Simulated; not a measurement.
# RuBe, PBE: a self-consistent calculation at fixed positions

Program: an electronic-structure code (development build), plane waves with its own PAW datasets. The cell is a known structure type with other elements put in, then strained and with its atoms displaced. It was generated, and needn't be a real material.

## Input

Lengths are in Å, energies in eV and positions fractional. Keys for the starting density, mixing and convergence are left out.

```yaml
crystal:
  lattice:
    - [0.008074, 2.045501, 2.003848]
    - [2.032721, -0.013128, 2.02505]
    - [1.975808, 2.009791, 0.043785]
  atoms:
    - { symbol: Ru, position: [0.032976, 0.97223, 0.984761] }
    - { symbol: Be, position: [0.495547, 0.506137, 0.435224] }
kpoints:
  mp_grid: { grid: [8, 8, 8], shift: [0.5, 0.5, 0.5] }
magnetization:
  spin_polarized: false
scf:
  occupations: { method: fermi_dirac }
  lower_state_search: "off"
hamiltonian:
  pseudopotentials: { kind: paw }
  xc: pbe
basis:
  ecutwfc: 420
```

## Result

- Free energy: -5968.8473 eV per cell, -2984.4236 eV per atom (its zero depends on the PAW datasets)
- Energy extrapolated to zero smearing: -5968.8224 eV per cell
- Valence electrons: 18
- k-points at the start of the run: 256
- Spin: not polarised

Electrons near each atom are the smooth valence density's integral over a sphere (radii in Å: Ru 1.40, Be 1.31). The spheres may overlap, only waves up to 11 Å⁻¹ are summed, and the values aren't ionic charges.

| Atom | Electrons |
|---|---|
| Ru 1 | 16.29 |
| Be 2 | 5.21 |

Long-wave Fourier components of the smooth valence density, as its integral over the cell times exp(-iG·r), in electrons:

| h k l | d, Å | Re | Im |
|---|---|---|---|
| 0 1 0 | 2.355 | 6.96 | 1.32 |
| 1 1 1 | 2.335 | 7.04 | 0.31 |
| 1 0 0 | 2.321 | 6.80 | -1.53 |
| 0 0 1 | 2.267 | 6.75 | 0.54 |
| 1 0 1 | 2.034 | 6.03 | -0.57 |
| 0 1 1 | 1.999 | 5.68 | 1.59 |
| 1 1 0 | 1.992 | 5.85 | -0.19 |
| 1 -1 0 | 1.443 | 2.48 | -1.02 |
| 1 2 1 | 1.435 | 2.56 | 0.61 |
| 2 1 1 | 1.431 | 2.59 | -0.41 |
| 0 1 -1 | 1.415 | 2.51 | 0.23 |
| 1 1 2 | 1.409 | 2.48 | 0.36 |
| 1 0 -1 | 1.388 | 2.27 | -0.70 |
| 2 0 1 | 1.231 | 1.57 | -0.44 |

This state isn't known to be the ground state.
